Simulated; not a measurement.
# Ba2V2P2F2, PBEsol with spin-orbit coupling: a self-consistent calculation at fixed positions

Program: an electronic-structure code (development build), plane waves with its own PAW datasets. The cell is a known structure type with other elements put in, at an estimated volume. It was generated, and needn't be a real material.

## Input

Lengths are in Å, energies in eV and positions fractional. Keys for the starting density, mixing and convergence are left out.

```yaml
crystal:
  lattice:
    - [4.113016, 0.0, 0.0]
    - [0.0, 4.113016, 0.0]
    - [0.0, 0.0, 9.358849]
  atoms:
    - { symbol: Ba, position: [0.25, 0.25, 0.33177] }
    - { symbol: Ba, position: [0.75, 0.75, 0.66823] }
    - { symbol: V, position: [0.25, 0.75, 0.0], spin: 2, spin_axis: [0.0, 0.0, 1.0] }
    - { symbol: V, position: [0.75, 0.25, 0.0], spin: -2, spin_axis: [0.0, 0.0, 1.0] }
    - { symbol: P, position: [0.75, 0.75, 0.1491] }
    - { symbol: P, position: [0.25, 0.25, 0.8509] }
    - { symbol: F, position: [0.25, 0.75, 0.5] }
    - { symbol: F, position: [0.75, 0.25, 0.5] }
kpoints:
  mp_grid: { grid: [5, 5, 2], shift: [0.5, 0.5, 0.5] }
magnetization:
  noncollinear: true
  spin_orbit: true
scf:
  occupations: { method: fermi_dirac, width: 0.0156 }
hamiltonian:
  pseudopotentials: { kind: paw_fr }
  xc: pbesol
basis:
  ecutwfc: 420
```

## Result

- Free energy: -20595.9756 eV per cell, -2574.4969 eV per atom (its zero depends on the PAW datasets)
- Energy extrapolated to zero smearing: -20595.9718 eV per cell
- Valence electrons: 70
- k-points at the start of the run: 9
- Spin: spinor wavefunctions
- Total spin moment of the cell: about (0.0, 0.0, 0.0) μB

Electrons near each atom are the smooth valence density's integral over a sphere (radii in Å: Ba 1.40, V 1.40, P 1.39, F 0.96). The spheres may overlap, only waves up to 11 Å⁻¹ are summed, and the values aren't ionic charges. The spin moments are the program's own, under a smooth weight round each atom that overlaps its neighbours', so an atom can show some of a neighbour's spin and they needn't add up to the total.

| Atom | Electrons | Spin moment (x, y, z), μB |
|---|---|---|
| Ba 1 | 7.40 | 0.00, 0.00, 0.00 |
| Ba 2 | 7.40 | 0.00, 0.00, 0.00 |
| V 3 | 12.19 | 0.00, 0.00, 1.02 |
| V 4 | 12.19 | 0.00, 0.00, -1.02 |
| P 5 | 4.67 | 0.00, 0.00, 0.00 |
| P 6 | 4.67 | 0.00, 0.00, 0.00 |
| F 7 | 6.70 | 0.00, 0.00, 0.00 |
| F 8 | 6.70 | 0.00, 0.00, 0.00 |

Long-wave Fourier components of the smooth valence density, as its integral over the cell times exp(-iG·r), in electrons:

| h k l | d, Å | Re | Im |
|---|---|---|---|
| 0 0 1 | 9.359 | 7.71 | 0.00 |
| 0 0 2 | 4.679 | 25.6 | 0.00 |
| 0 1 1 | 3.765 | -4.18 | 0.00 |
| 0 1 -1 | 3.765 | 4.18 | 0.00 |
| 1 0 1 | 3.765 | -4.18 | 0.00 |
| 1 0 -1 | 3.765 | 4.18 | 0.00 |
| 0 0 3 | 3.120 | 9.44 | 0.00 |
| 0 1 2 | 3.089 | 9.86 | 0.00 |
| 0 1 -2 | 3.089 | -9.86 | 0.00 |
| 1 0 2 | 3.089 | 9.86 | 0.00 |
| 1 0 -2 | 3.089 | -9.86 | 0.00 |
| 1 1 0 | 2.908 | 17.2 | 0.00 |
| 1 -1 0 | 2.908 | -17.2 | 0.00 |
| 1 1 1 | 2.777 | 6.26 | 0.00 |

This state isn't known to be the ground state.
